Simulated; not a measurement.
# Nb2Cr3, r2SCAN: a self-consistent calculation at fixed positions

Program: an electronic-structure code (development build), plane waves with its own PAW datasets. The cell is a crystal's, with a point defect. It was generated, and needn't be a real material.

## Input

Lengths are in Å, energies in eV and positions fractional. Keys for the starting density, mixing and convergence are left out.

```yaml
crystal:
  lattice:
    - [-0.086336, 3.552292, 3.555681]
    - [3.442209, 0.023557, 3.445788]
    - [3.536949, 3.537139, -0.071182]
  atoms:
    - { symbol: Nb, position: [0.065229, 0.030451, 0.952676] }
    - { symbol: Nb, position: [0.252999, 0.189828, 0.249366] }
    - { symbol: Cr, position: [0.580609, 0.549275, 0.714736] }
    - { symbol: Cr, position: [0.598117, 0.630887, 0.131256] }
    - { symbol: Cr, position: [0.687508, 0.069852, 0.572636] }
kpoints:
  mp_grid: { grid: [4, 5, 4], shift: [0.0, 0.0, 0.5] }
magnetization:
  spin_polarized: false
scf:
  occupations: { method: methfessel_paxton, width: 0.0837 }
  lower_state_search: "off"
hamiltonian:
  pseudopotentials: { kind: paw }
  xc: r2scan
basis:
  ecutwfc: 500
```

## Result

- Free energy: -19269.9862 eV per cell, -3853.9972 eV per atom (its zero depends on the PAW datasets)
- Energy extrapolated to zero smearing: -19269.9861 eV per cell
- Valence electrons: 68
- k-points at the start of the run: 40
- Spin: not polarised

Electrons near each atom are the smooth valence density's integral over a sphere (radii in Å: Nb 1.40, Cr 1.40). The spheres may overlap, only waves up to 11 Å⁻¹ are summed, and the values aren't ionic charges.

| Atom | Electrons |
|---|---|
| Nb 1 | 11.32 |
| Nb 2 | 11.37 |
| Cr 3 | 13.56 |
| Cr 4 | 13.56 |
| Cr 5 | 13.48 |

Long-wave Fourier components of the smooth valence density, as its integral over the cell times exp(-iG·r), in electrons:

| h k l | d, Å | Re | Im |
|---|---|---|---|
| 1 0 0 | 4.161 | -15.1 | 9.54 |
| 0 0 1 | 4.138 | 3.78 | 1.25 |
| 1 1 1 | 4.028 | -0.93 | -3.45 |
| 0 1 0 | 3.992 | 3.86 | -3.11 |
| 1 0 1 | 3.533 | -5.06 | -10.8 |
| 1 1 0 | 3.533 | 8.08 | -14.8 |
| 0 1 1 | 3.529 | -6.09 | 5.90 |
| 1 0 -1 | 2.563 | 13.3 | -4.70 |
| 2 1 1 | 2.512 | 17.7 | -4.12 |
| 1 1 2 | 2.500 | 1.28 | 9.11 |
| 1 -1 0 | 2.493 | 19.8 | 2.30 |
| 0 1 -1 | 2.484 | -2.37 | 6.36 |
| 1 2 1 | 2.435 | 3.59 | -8.05 |
| 2 1 0 | 2.167 | -4.14 | 11.3 |

This state isn't known to be the ground state.
